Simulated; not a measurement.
# BCeHf3, a composed functional: a self-consistent calculation at fixed positions

Program: an electronic-structure code (development build), plane waves with its own PAW datasets. The cell is a known structure type with other elements put in, then strained and with its atoms displaced. It was generated, and needn't be a real material.

## Input

Lengths are in Å, energies in eV and positions fractional. Keys for the starting density, mixing and convergence are left out.

```yaml
crystal:
  lattice:
    - [4.598734, 0.145088, 0.137481]
    - [0.145088, 4.544138, 0.073835]
    - [0.137481, 0.073835, 4.512272]
  atoms:
    - { symbol: B, position: [0.482045, 0.523322, 0.498023] }
    - { symbol: Ce, position: [0.982497, 0.999145, 0.990137], spin: 1.0 }
    - { symbol: Hf, position: [0.022741, 0.501016, 0.500889] }
    - { symbol: Hf, position: [0.495563, 0.994581, 0.500253] }
    - { symbol: Hf, position: [0.496199, 0.488869, 0.996973] }
kpoints:
  mp_grid: { grid: [4, 4, 4], shift: [0, 0, 0] }
magnetization:
  spin_polarized: true
scf:
  occupations: { method: fermi_dirac }
hamiltonian:
  pseudopotentials: { kind: paw }
  xc:
    exchange: hjs_pbesol
    correlation: pbesol
    exx: { coeff: 0.209, omega: 0.163 }
basis:
  ecutwfc: 420
```

## Result

- Free energy: -53534.7731 eV per cell, -10706.9546 eV per atom (its zero depends on the PAW datasets)
- Energy extrapolated to zero smearing: -53534.6971 eV per cell
- Valence electrons: 93
- k-points at the start of the run: 36
- Spin: collinear
- Total spin moment of the cell: about 1.0 μB

Electrons near each atom are the smooth valence density's integral over a sphere (radii in Å: B 1.15, Ce 1.40, Hf 1.40). The spheres may overlap, only waves up to 11 Å⁻¹ are summed, and the values aren't ionic charges. The spin moments are the program's own, from other spheres that don't overlap.

| Atom | Electrons | Spin moment, μB |
|---|---|---|
| B 1 | 3.35 | -0.01 |
| Ce 2 | 9.61 | 0.85 |
| Hf 3 | 24.22 | 0.01 |
| Hf 4 | 24.22 | 0.01 |
| Hf 5 | 24.21 | 0.01 |

Long-wave Fourier components of the smooth valence density, as its integral over the cell times exp(-iG·r), in electrons:

| h k l | d, Å | Re | Im |
|---|---|---|---|
| 1 0 0 | 4.586 | -16.3 | -3.64 |
| 0 1 0 | 4.536 | -15.9 | -0.26 |
| 0 0 1 | 4.505 | -16.0 | 1.00 |
| 1 1 0 | 3.330 | -11.3 | 3.91 |
| 1 0 1 | 3.312 | -11.3 | 3.58 |
| 0 1 1 | 3.245 | -11.3 | -2.34 |
| 0 1 -1 | 3.150 | -11.3 | -2.12 |
| 1 -1 0 | 3.129 | -11.2 | 2.69 |
| 1 0 -1 | 3.123 | -11.2 | 3.30 |
| 1 1 1 | 2.764 | 51.4 | 1.01 |
| 1 1 -1 | 2.599 | 48.8 | 0.15 |
| 1 -1 1 | 2.594 | 48.8 | -2.55 |
| 1 -1 -1 | 2.547 | 48.0 | -3.24 |
| 2 0 0 | 2.293 | 44.6 | -1.66 |

This state isn't known to be the ground state. An open f shell has many self-consistent states, and a run often ends in a higher one.
